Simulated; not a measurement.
# Cl8Tl2PdPb2, LDA: a self-consistent calculation at fixed positions

Program: an electronic-structure code (development build), plane waves with its own PAW datasets. The cell is a crystal's, with a point defect. It was generated, and needn't be a real material.

## Input

Lengths are in Å, energies in eV and positions fractional. Keys for the starting density, mixing and convergence are left out.

```yaml
crystal:
  lattice:
    - [5.692606, 3.269218, 0.169001]
    - [5.766921, -3.394675, 0.200251]
    - [2.956044, 0.007107, -8.918025]
  atoms:
    - { symbol: Cl, position: [0.939379, 0.892458, 0.69794] }
    - { symbol: Cl, position: [0.093587, 0.057196, 0.31578] }
    - { symbol: Cl, position: [0.396432, 0.3792, 0.824483] }
    - { symbol: Tl, position: [0.616736, 0.590875, 0.143113] }
    - { symbol: Pd, position: [0.974494, 0.985763, 0.016879] }
    - { symbol: Cl, position: [0.361178, 0.370152, 0.484432] }
    - { symbol: Cl, position: [0.64734, 0.637626, 0.514104] }
    - { symbol: Pb, position: [0.139896, 0.13247, 0.592973] }
    - { symbol: Pb, position: [0.863, 0.872682, 0.400896] }
    - { symbol: Tl, position: [0.883046, 0.374042, 0.881724] }
    - { symbol: Cl, position: [0.576277, 0.128632, 0.135184] }
    - { symbol: Cl, position: [0.068548, 0.61487, 0.131418] }
    - { symbol: Cl, position: [0.369269, 0.892413, 0.881419] }
kpoints:
  mp_grid: { grid: [3, 3, 2], shift: [0.5, 0.5, 0.0] }
magnetization:
  spin_polarized: false
scf:
  occupations: { method: gaussian, width: 0.0192 }
  lower_state_search: "off"
hamiltonian:
  pseudopotentials: { kind: paw }
  xc: lda
total_charge: 2
basis:
  ecutwfc: 420
```

## Result

- Free energy: -60710.3442 eV per cell, -4670.0265 eV per atom (its zero depends on the PAW datasets)
- Energy extrapolated to zero smearing: -60710.3431 eV per cell
- Valence electrons: 126
- k-points at the start of the run: 10
- Spin: not polarised

Electrons near each atom are the smooth valence density's integral over a sphere (radii in Å: Cl 1.28, Tl 1.40, Pd 1.40, Pb 1.40). The spheres may overlap, only waves up to 11 Å⁻¹ are summed, and the values aren't ionic charges.

| Atom | Electrons |
|---|---|
| Cl 1 | 6.11 |
| Cl 2 | 6.19 |
| Cl 3 | 5.89 |
| Tl 4 | 11.09 |
| Pd 5 | 17.30 |
| Cl 6 | 6.06 |
| Cl 7 | 6.04 |
| Pb 8 | 11.86 |
| Pb 9 | 11.90 |
| Tl 10 | 11.18 |
| Cl 11 | 6.04 |
| Cl 12 | 6.10 |
| Cl 13 | 6.05 |

Long-wave Fourier components of the smooth valence density, as its integral over the cell times exp(-iG·r), in electrons:

| h k l | d, Å | Re | Im |
|---|---|---|---|
| 0 0 1 | 9.008 | 10.9 | -2.67 |
| 0 1 0 | 5.758 | 16.9 | 0.34 |
| 1 0 0 | 5.639 | 24.3 | 8.00 |
| 1 1 0 | 5.496 | 15.7 | -5.17 |
| 1 1 1 | 5.426 | 26.3 | -5.42 |
| 0 1 1 | 5.197 | 10.6 | -1.16 |
| 1 0 1 | 5.146 | 13.9 | 11.1 |
| 0 1 -1 | 4.567 | -14.5 | 1.06 |
| 0 0 2 | 4.504 | 18.9 | -2.81 |
| 1 0 -1 | 4.481 | -6.90 | 4.43 |
| 1 1 -1 | 4.192 | 4.84 | -2.44 |
| 1 1 2 | 4.101 | 3.31 | -1.85 |
| 0 1 2 | 3.820 | 11.1 | 0.84 |
| 1 0 2 | 3.815 | 7.14 | 6.34 |

This state isn't known to be the ground state.
